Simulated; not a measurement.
# Cl4Se4Pd6, PBE: a self-consistent calculation at fixed positions

Program: an electronic-structure code (development build), plane waves with its own PAW datasets. The cell is a known structure type with other elements put in, then strained and with its atoms displaced. It was generated, and needn't be a real material.

## Input

Lengths are in Å, energies in eV and positions fractional. Keys for the starting density, mixing and convergence are left out.

```yaml
crystal:
  lattice:
    - [-4.395834, 4.224877, 4.435764]
    - [4.184755, -4.126722, 4.126531]
    - [4.451936, 4.182825, -4.337609]
  atoms:
    - { symbol: Cl, position: [0.038023, 0.028355, 0.005705] }
    - { symbol: Cl, position: [0.461289, 0.976549, 0.44504] }
    - { symbol: Cl, position: [0.457944, 0.492846, 0.998116] }
    - { symbol: Cl, position: [0.003446, 0.468703, 0.511062] }
    - { symbol: Se, position: [0.561624, 0.559827, 0.585218] }
    - { symbol: Se, position: [0.500702, 0.014117, 0.979401] }
    - { symbol: Se, position: [0.924653, 0.479319, 0.970963] }
    - { symbol: Se, position: [0.049164, 0.957138, 0.525461] }
    - { symbol: Pd, position: [0.264606, 0.514593, 0.290757] }
    - { symbol: Pd, position: [0.694493, 0.893433, 0.137041] }
    - { symbol: Pd, position: [0.335059, 0.281505, 0.55342] }
    - { symbol: Pd, position: [0.171853, 0.729967, 0.911793] }
    - { symbol: Pd, position: [0.574036, 0.311759, 0.240965] }
    - { symbol: Pd, position: [0.976441, 0.2212, 0.800204] }
kpoints:
  mp_grid: { grid: [3, 3, 3], shift: [0.0, 0.0, 0.0] }
magnetization:
  spin_polarized: false
scf:
  occupations: { method: fermi_dirac }
  lower_state_search: "off"
hamiltonian:
  pseudopotentials: { kind: paw }
  xc: pbe
basis:
  ecutwfc: 420
```

## Result

- Free energy: -68029.0857 eV per cell, -4859.2204 eV per atom (its zero depends on the PAW datasets)
- Energy extrapolated to zero smearing: -68028.9139 eV per cell
- Valence electrons: 200
- k-points at the start of the run: 14
- Spin: not polarised

Electrons near each atom are the smooth valence density's integral over a sphere (radii in Å: Cl 1.28, Se 1.40, Pd 1.40). The spheres may overlap, only waves up to 11 Å⁻¹ are summed, and the values aren't ionic charges.

| Atom | Electrons |
|---|---|
| Cl 1 | 6.16 |
| Cl 2 | 6.08 |
| Cl 3 | 6.17 |
| Cl 4 | 6.12 |
| Se 5 | 15.57 |
| Se 6 | 15.72 |
| Se 7 | 15.28 |
| Se 8 | 14.85 |
| Pd 9 | 17.13 |
| Pd 10 | 17.33 |
| Pd 11 | 17.52 |
| Pd 12 | 17.21 |
| Pd 13 | 17.30 |
| Pd 14 | 17.35 |

Long-wave Fourier components of the smooth valence density, as its integral over the cell times exp(-iG·r), in electrons:

| h k l | d, Å | Re | Im |
|---|---|---|---|
| 1 0 -1 | 6.230 | 1.73 | -13.5 |
| 1 0 0 | 6.067 | -6.93 | -16.1 |
| 0 0 1 | 6.063 | 12.8 | -2.37 |
| 1 -1 0 | 5.979 | 3.03 | 7.77 |
| 0 1 0 | 5.930 | -11.0 | -14.5 |
| 0 1 -1 | 5.925 | 8.57 | 11.6 |
| 1 -1 -1 | 4.314 | -51.0 | 9.66 |
| 1 1 -1 | 4.276 | -51.4 | -7.42 |
| 1 -1 1 | 4.203 | -45.7 | 12.0 |
| 2 0 -1 | 3.565 | 14.0 | -29.4 |
| 1 0 -2 | 3.563 | -17.3 | -36.6 |
| 2 -1 -1 | 3.558 | -1.02 | 37.4 |
| 1 1 -2 | 3.524 | -23.6 | -21.5 |
| 2 -1 0 | 3.495 | -14.0 | 9.25 |

This state isn't known to be the ground state.
